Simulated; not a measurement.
# PbB2, a composed functional: a self-consistent calculation at fixed positions

Program: an electronic-structure code (development build), plane waves with its own PAW datasets. The cell is a known structure type with other elements put in, at an estimated volume. It was generated, and needn't be a real material.

## Input

Lengths are in Å, energies in eV and positions fractional. Keys for the starting density, mixing and convergence are left out.

```yaml
crystal:
  lattice:
    - [3.452711, 0.0, 0.0]
    - [-1.726355, 2.990135, 0.0]
    - [0.0, 0.0, 3.826571]
  atoms:
    - { symbol: Pb, position: [0.0, 0.0, 0.0] }
    - { symbol: B, position: [0.3333, 0.6667, 0.5] }
    - { symbol: B, position: [0.6666, 0.3333, 0.5] }
kpoints:
  mp_grid: { grid: [6, 6, 5], shift: [0.0, 0.0, 0.0] }
magnetization:
  spin_polarized: false
scf:
  occupations: { method: tetrahedron }
  lower_state_search: "off"
hamiltonian:
  pseudopotentials: { kind: paw }
  xc: { exchange: slater, correlation: pbe }
basis:
  ecutwfc: 420
```

## Result

- Free energy: -11794.8024 eV per cell, -3931.6008 eV per atom (its zero depends on the PAW datasets)
- Valence electrons: 20
- k-points at the start of the run: 39
- Spin: not polarised

Electrons near each atom are the smooth valence density's integral over a sphere (radii in Å: Pb 1.40, B 1.15). The spheres may overlap, only waves up to 11 Å⁻¹ are summed, and the values aren't ionic charges.

| Atom | Electrons |
|---|---|
| Pb 1 | 12.11 |
| B 2 | 2.64 |
| B 3 | 2.64 |

Long-wave Fourier components of the smooth valence density, as its integral over the cell times exp(-iG·r), in electrons:

| h k l | d, Å | Re | Im |
|---|---|---|---|
| 0 0 1 | 3.827 | 5.56 | 0.00 |
| 1 0 0 | 2.990 | 6.13 | 0.00 |
| 1 -1 0 | 2.990 | 6.13 | 0.00 |
| 0 1 0 | 2.990 | 6.13 | 0.00 |
| 1 0 1 | 2.356 | 6.31 | 0.00 |
| 1 0 -1 | 2.356 | 6.31 | 0.00 |
| 1 -1 1 | 2.356 | 6.31 | 0.00 |
| 1 -1 -1 | 2.356 | 6.31 | 0.00 |
| 0 1 1 | 2.356 | 6.31 | 0.00 |
| 0 1 -1 | 2.356 | 6.31 | 0.00 |
| 0 0 2 | 1.913 | 4.69 | 0.00 |
| 2 -1 0 | 1.726 | 3.37 | 0.00 |
| 1 1 0 | 1.726 | 3.37 | 0.00 |
| 1 -2 0 | 1.726 | 3.37 | 0.00 |

This state isn't known to be the ground state.
